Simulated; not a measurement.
# I6PdRb2, PBE: a self-consistent calculation at fixed positions

Program: an electronic-structure code (development build), plane waves with its own PAW datasets. The cell is strained, with displaced atoms. It was generated, and needn't be a real material.

## Input

Lengths are in Å, energies in eV and positions fractional. Keys for the starting density, mixing and convergence are left out.

```yaml
crystal:
  lattice:
    - [-0.018071, 5.686917, 5.68337]
    - [5.705171, 0.009972, 5.655326]
    - [5.71599, 5.669692, -0.000846]
  atoms:
    - { symbol: I, position: [0.761407, 0.240271, 0.259814] }
    - { symbol: I, position: [0.261204, 0.766441, 0.227342] }
    - { symbol: I, position: [0.22341, 0.722887, 0.805047] }
    - { symbol: I, position: [0.762492, 0.238972, 0.754573] }
    - { symbol: I, position: [0.246103, 0.224651, 0.768974] }
    - { symbol: I, position: [0.763919, 0.763553, 0.238134] }
    - { symbol: Pd, position: [0.006157, 0.994572, 0.005438] }
    - { symbol: Rb, position: [0.241019, 0.249705, 0.276758] }
    - { symbol: Rb, position: [0.753944, 0.731355, 0.761833] }
kpoints:
  mp_grid: { grid: [3, 3, 3], shift: [0.5, 0.0, 0.5] }
magnetization:
  spin_polarized: false
scf:
  occupations: { method: gaussian, width: 0.0172 }
  lower_state_search: "off"
hamiltonian:
  pseudopotentials: { kind: paw }
  xc: pbe
basis:
  ecutwfc: 420
```

## Result

- Free energy: -58591.6824 eV per cell, -6510.1869 eV per atom (its zero depends on the PAW datasets)
- Energy extrapolated to zero smearing: -58591.6820 eV per cell
- Valence electrons: 138
- k-points at the start of the run: 14
- Spin: not polarised

Electrons near each atom are the smooth valence density's integral over a sphere (radii in Å: I 1.40, Pd 1.40, Rb 1.40). The spheres may overlap, only waves up to 11 Å⁻¹ are summed, and the values aren't ionic charges.

| Atom | Electrons |
|---|---|
| I 1 | 15.04 |
| I 2 | 15.06 |
| I 3 | 15.05 |
| I 4 | 15.05 |
| I 5 | 15.07 |
| I 6 | 15.07 |
| Pd 7 | 17.20 |
| Rb 8 | 7.43 |
| Rb 9 | 7.43 |

Long-wave Fourier components of the smooth valence density, as its integral over the cell times exp(-iG·r), in electrons:

| h k l | d, Å | Re | Im |
|---|---|---|---|
| 1 0 0 | 6.592 | 22.2 | -0.48 |
| 0 0 1 | 6.565 | 25.2 | -1.26 |
| 1 1 1 | 6.564 | 18.7 | -0.68 |
| 0 1 0 | 6.548 | 20.0 | 0.38 |
| 0 1 1 | 5.720 | 31.0 | 4.97 |
| 1 0 1 | 5.673 | 30.4 | -5.21 |
| 1 1 0 | 5.670 | 30.2 | 0.72 |
| 1 0 -1 | 4.037 | 1.35 | -7.55 |
| 1 -1 0 | 4.030 | -0.08 | -0.06 |
| 1 1 2 | 4.025 | 0.58 | 1.62 |
| 2 1 1 | 4.020 | -0.06 | 2.68 |
| 1 2 1 | 4.016 | 0.35 | -3.57 |
| 0 1 -1 | 4.001 | -0.98 | 10.9 |
| 1 -1 -1 | 3.451 | 7.54 | -1.30 |

This state isn't known to be the ground state.
